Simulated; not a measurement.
# Co4Sb4S4, r2SCAN: a self-consistent calculation at fixed positions

Program: an electronic-structure code (development build), plane waves with its own PAW datasets. The cell is a slab in vacuum. It was generated, and needn't be a real material.

## Input

Lengths are in Å, energies in eV and positions fractional. Keys for the starting density, mixing and convergence are left out.

```yaml
crystal:
  lattice:
    - [6.166199, 0.0, 0.0]
    - [0.003717, 3.540938, 0.0]
    - [0.0, 0.0, 25.89779093]
  atoms:
    - { symbol: Co, position: [0.999276, 0.013232, 0.32821332] }
    - { symbol: Co, position: [0.000517, 0.022342, 0.52295501] }
    - { symbol: Co, position: [0.509079, 0.506558, 0.41183107] }
    - { symbol: Co, position: [0.503504, 0.542671, 0.60615723] }
    - { symbol: Sb, position: [0.383134, 0.012963, 0.4755203] }
    - { symbol: Sb, position: [0.399793, 0.051998, 0.67178668] }
    - { symbol: Sb, position: [0.88096, 0.523109, 0.45860731] }
    - { symbol: Sb, position: [0.885235, 0.525311, 0.65463606] }
    - { symbol: S, position: [0.636642, 0.018746, 0.36075756] }
    - { symbol: S, position: [0.637981, 0.041933, 0.55474386] }
    - { symbol: S, position: [0.132329, 0.514596, 0.37919657] }
    - { symbol: S, position: [0.141111, 0.529214, 0.57363424] }
kpoints:
  mp_grid: { grid: [3, 5, 1], shift: [0.5, 0.5, 0.0] }
magnetization:
  spin_polarized: false
scf:
  occupations: { method: fermi_dirac }
  lower_state_search: "off"
hamiltonian:
  pseudopotentials: { kind: paw }
  xc: r2scan
efield:
  axis: 3
  dipole_correction: true
basis:
  ecutwfc: 500
```

## Result

- Free energy: -50145.0666 eV per cell, -4178.7556 eV per atom (its zero depends on the PAW datasets)
- Energy extrapolated to zero smearing: -50144.9345 eV per cell
- Valence electrons: 152
- k-points at the start of the run: 8
- Spin: not polarised

Electrons near each atom are the smooth valence density's integral over a sphere (radii in Å: Co 1.39, Sb 1.40, S 1.32). The spheres may overlap, only waves up to 11 Å⁻¹ are summed, and the values aren't ionic charges.

| Atom | Electrons |
|---|---|
| Co 1 | 16.26 |
| Co 2 | 16.85 |
| Co 3 | 16.84 |
| Co 4 | 16.87 |
| Sb 5 | 13.14 |
| Sb 6 | 13.02 |
| Sb 7 | 13.13 |
| Sb 8 | 12.94 |
| S 9 | 5.26 |
| S 10 | 5.37 |
| S 11 | 5.32 |
| S 12 | 5.33 |

Long-wave Fourier components of the smooth valence density, as its integral over the cell times exp(-iG·r), in electrons:

| h k l | d, Å | Re | Im |
|---|---|---|---|
| 0 0 1 | 25.898 | -116 | 4.38 |
| 0 0 2 | 12.949 | 38.3 | -2.92 |
| 0 0 3 | 8.633 | 19.2 | -4.00 |
| 0 0 4 | 6.474 | -23.9 | 10.9 |
| 1 0 0 | 6.166 | -1.04 | 2.39 |
| 1 0 1 | 5.998 | 4.27 | -16.5 |
| 1 0 -1 | 5.998 | 0.63 | 12.4 |
| 1 0 2 | 5.567 | -4.05 | 11.3 |
| 1 0 -2 | 5.567 | -1.26 | -10.0 |
| 0 0 5 | 5.180 | -4.46 | -13.3 |
| 1 0 3 | 5.018 | -5.46 | 11.3 |
| 1 0 -3 | 5.018 | -5.17 | -6.97 |
| 1 0 4 | 4.465 | 21.5 | -30.1 |
| 1 0 -4 | 4.465 | 21.8 | 20.8 |

This state isn't known to be the ground state.
